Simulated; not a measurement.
# F2, PBEsol: a self-consistent calculation at fixed positions

Program: an electronic-structure code (development build), plane waves with its own PAW datasets. The cell is a crystal's, with a point defect. It was generated, and needn't be a real material.

## Input

Lengths are in Å, energies in eV and positions fractional. Keys for the starting density, mixing and convergence are left out.

```yaml
crystal:
  lattice:
    - [0.106668, 3.01895, 2.957808]
    - [3.349149, -0.104948, 3.169425]
    - [3.211026, 3.092443, 0.033175]
  atoms:
    - { symbol: F, position: [0.313425, 0.297379, 0.150998] }
    - { symbol: F, position: [0.810862, 0.650795, 0.74734] }
kpoints:
  mp_grid: { grid: [5, 5, 5], shift: [0.5, 0.5, 0.0] }
magnetization:
  spin_polarized: false
scf:
  occupations: { method: fermi_dirac }
  lower_state_search: "off"
hamiltonian:
  pseudopotentials: { kind: paw }
  xc: pbesol
basis:
  ecutwfc: 420
```

## Result

- Free energy: -1592.3970 eV per cell, -796.1985 eV per atom (its zero depends on the PAW datasets)
- Energy extrapolated to zero smearing: -1592.2206 eV per cell
- Valence electrons: 14
- k-points at the start of the run: 63
- Spin: not polarised

Electrons near each atom are the smooth valence density's integral over a sphere (radii in Å: F 0.96). The spheres may overlap, only waves up to 11 Å⁻¹ are summed, and the values aren't ionic charges.

| Atom | Electrons |
|---|---|
| F 1 | 6.22 |
| F 2 | 6.22 |

Long-wave Fourier components of the smooth valence density, as its integral over the cell times exp(-iG·r), in electrons:

| h k l | d, Å | Re | Im |
|---|---|---|---|
| 0 1 0 | 3.784 | -5.10 | -0.84 |
| 1 1 1 | 3.614 | 1.88 | 0.17 |
| 0 0 1 | 3.571 | 3.22 | 1.07 |
| 1 0 0 | 3.453 | -0.09 | 0.04 |
| 0 1 1 | 3.219 | -9.47 | -4.95 |
| 1 0 1 | 3.104 | -10.2 | 0.72 |
| 1 1 0 | 3.037 | -9.18 | 2.13 |
| 1 2 1 | 2.300 | 6.84 | 1.78 |
| 1 -1 0 | 2.242 | 6.51 | -4.02 |
| 0 1 -1 | 2.236 | 6.07 | -0.96 |
| 1 1 2 | 2.227 | 7.68 | 3.35 |
| 1 0 -1 | 2.128 | 5.88 | -5.05 |
| 2 1 1 | 2.111 | 7.63 | -2.35 |
| 0 2 1 | 1.983 | 3.49 | 2.62 |

This state isn't known to be the ground state.
